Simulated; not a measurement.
# AuF5Co, r2SCAN +U: a self-consistent calculation at fixed positions

Program: an electronic-structure code (development build), plane waves with its own PAW datasets. The cell is a known structure type with other elements put in, at an estimated volume. It was generated, and needn't be a real material.

## Input

Lengths are in Å, energies in eV and positions fractional. Keys for the starting density, mixing and convergence are left out.

```yaml
crystal:
  lattice:
    - [5.47471538, 0.0, 0.0]
    - [0.03179442, 4.92378232, 0.0]
    - [-0.558943, -1.10489142, 3.45051399]
  atoms:
    - { symbol: Au, position: [0.0, 0.0, 0.0] }
    - { symbol: F, position: [0.1389, 0.2717, 0.8031] }
    - { symbol: F, position: [0.8611, 0.7283, 0.1969] }
    - { symbol: F, position: [0.5, 0.5, 0.5] }
    - { symbol: F, position: [0.686, 0.1416, 0.8871] }
    - { symbol: F, position: [0.314, 0.8584, 0.1129] }
    - { symbol: Co, position: [0.5, 0.5, 0.0] }
kpoints:
  mp_grid: { grid: [4, 4, 5], shift: [0.5, 0.5, 0.0] }
magnetization:
  spin_polarized: true
scf:
  occupations: { method: fermi_dirac }
hamiltonian:
  pseudopotentials: { kind: paw }
  xc: r2scan
  hubbard:
    projectors: all-electron-ortho-atomic
    sites: [{ species: Co, l: d, u: 7.32, j: 0.59 }]
basis:
  ecutwfc: 500
```

## Result

- Free energy: -22339.9552 eV per cell, -3191.4222 eV per atom (its zero depends on the PAW datasets)
- Energy extrapolated to zero smearing: -22339.9552 eV per cell
- Valence electrons: 71
- k-points at the start of the run: 40
- Spin: collinear
- Total spin moment of the cell: about 3.0 μB

Electrons near each atom are the smooth valence density's integral over a sphere (radii in Å: Au 1.40, F 0.96, Co 1.39). The spheres may overlap, only waves up to 11 Å⁻¹ are summed, and the values aren't ionic charges. The spin moments are the program's own, from other spheres that don't overlap.

| Atom | Electrons | Spin moment, μB |
|---|---|---|
| Au 1 | 18.44 | 0.01 |
| F 2 | 6.75 | 0.01 |
| F 3 | 6.75 | 0.01 |
| F 4 | 6.85 | 0.04 |
| F 5 | 6.79 | 0.02 |
| F 6 | 6.79 | 0.02 |
| Co 7 | 16.83 | 2.56 |

Eigenvalues of the Hubbard occupation matrices (spin up; spin down):

- Co 7 3d: 0.98 0.99 1.00 1.00 1.00; 0.03 0.04 0.08 0.99 1.00

Long-wave Fourier components of the smooth valence density, as its integral over the cell times exp(-iG·r), in electrons:

| h k l | d, Å | Re | Im |
|---|---|---|---|
| 1 0 0 | 5.406 | -2.44 | 0.00 |
| 0 1 0 | 4.689 | 0.41 | 0.00 |
| 1 -1 0 | 3.619 | 29.1 | 0.00 |
| 1 1 0 | 3.471 | 27.5 | 0.00 |
| 0 0 1 | 3.450 | 32.5 | 0.00 |
| 0 1 -1 | 3.301 | -6.18 | 0.00 |
| 1 0 -1 | 3.142 | 2.61 | 0.00 |
| 1 1 -1 | 2.983 | 19.9 | 0.00 |
| 1 0 1 | 2.720 | 4.25 | 0.00 |
| 2 0 0 | 2.703 | 18.6 | 0.00 |
| 1 -1 1 | 2.676 | 2.74 | 0.00 |
| 0 1 1 | 2.446 | 20.8 | 0.00 |
| 2 -1 0 | 2.386 | 4.16 | 0.00 |
| 1 -1 -1 | 2.350 | 18.3 | 0.00 |

This state isn't known to be the ground state.
